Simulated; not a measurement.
# O6Sr6B2P2N, PBE: a self-consistent calculation at fixed positions

Program: an electronic-structure code (development build), plane waves with its own PAW datasets. The cell is a crystal's, with a point defect. It was generated, and needn't be a real material.

## Input

Lengths are in Å, energies in eV and positions fractional. Keys for the starting density, mixing and convergence are left out.

```yaml
crystal:
  lattice:
    - [5.46799, -0.006691, 0.085058]
    - [-2.73979, 4.737178, -0.036843]
    - [0.205505, 0.015863, 12.615799]
  atoms:
    - { symbol: O, position: [0.507981, 0.028822, 0.257425] }
    - { symbol: O, position: [0.487154, 0.53312, 0.750836] }
    - { symbol: O, position: [0.975234, 0.4978, 0.244138] }
    - { symbol: O, position: [0.475353, 0.991821, 0.754662] }
    - { symbol: O, position: [0.517444, 0.489149, 0.241392] }
    - { symbol: O, position: [0.0589, 0.52503, 0.760954] }
    - { symbol: Sr, position: [0.01379, 0.98938, 0.255721] }
    - { symbol: Sr, position: [0.976126, 0.992707, 0.748297] }
    - { symbol: Sr, position: [0.322513, 0.659603, 0.105648] }
    - { symbol: Sr, position: [0.665372, 0.340677, 0.591759] }
    - { symbol: Sr, position: [0.321337, 0.676195, 0.396321] }
    - { symbol: Sr, position: [0.673743, 0.335124, 0.891094] }
    - { symbol: B, position: [0.342177, 0.652974, 0.747994] }
    - { symbol: B, position: [0.666494, 0.339179, 0.255127] }
    - { symbol: P, position: [0.997453, 0.005644, 0.994274] }
    - { symbol: P, position: [0.005813, 0.003112, 0.498472] }
    - { symbol: "N", position: [0.490263, 0.713532, 0.63156] }
kpoints:
  mp_grid: { grid: [4, 4, 2], shift: [0.5, 0.5, 0.5] }
magnetization:
  spin_polarized: false
scf:
  occupations: { method: fermi_dirac }
  lower_state_search: "off"
hamiltonian:
  pseudopotentials: { kind: paw }
  xc: pbe
basis:
  ecutwfc: 420
```

## Result

- Free energy: -26892.0475 eV per cell, -1581.8851 eV per atom (its zero depends on the PAW datasets)
- Energy extrapolated to zero smearing: -26891.9403 eV per cell
- Valence electrons: 117
- k-points at the start of the run: 16
- Spin: not polarised

Electrons near each atom are the smooth valence density's integral over a sphere (radii in Å: O 0.95, Sr 1.40, B 1.15, P 1.39, N 1.02). The spheres may overlap, only waves up to 11 Å⁻¹ are summed, and the values aren't ionic charges.

| Atom | Electrons |
|---|---|
| O 1 | 5.79 |
| O 2 | 5.93 |
| O 3 | 5.80 |
| O 4 | 5.69 |
| O 5 | 5.80 |
| O 6 | 5.89 |
| Sr 7 | 8.06 |
| Sr 8 | 8.07 |
| Sr 9 | 8.05 |
| Sr 10 | 8.00 |
| Sr 11 | 8.05 |
| Sr 12 | 8.09 |
| B 13 | 5.77 |
| B 14 | 4.44 |
| P 15 | 4.28 |
| P 16 | 4.29 |
| N 17 | 4.63 |

Long-wave Fourier components of the smooth valence density, as its integral over the cell times exp(-iG·r), in electrons:

| h k l | d, Å | Re | Im |
|---|---|---|---|
| 0 0 1 | 12.611 | -3.65 | 3.36 |
| 0 0 2 | 6.306 | -38.0 | -2.58 |
| 1 -1 0 | 4.739 | -5.69 | 3.20 |
| 0 1 0 | 4.734 | -6.87 | 5.84 |
| 1 0 0 | 4.729 | -9.24 | -1.82 |
| 1 -1 1 | 4.475 | 0.17 | -0.44 |
| 1 0 1 | 4.470 | -4.06 | -3.41 |
| 0 1 1 | 4.436 | 3.52 | -3.29 |
| 0 1 -1 | 4.428 | -4.67 | -2.41 |
| 1 -1 -1 | 4.398 | -1.41 | -2.93 |
| 1 0 -1 | 4.386 | 10.8 | 3.66 |
| 0 0 3 | 4.204 | -0.14 | 3.01 |
| 1 -1 2 | 3.837 | 6.85 | -3.30 |
| 1 0 2 | 3.836 | 2.95 | 6.05 |

This state isn't known to be the ground state.
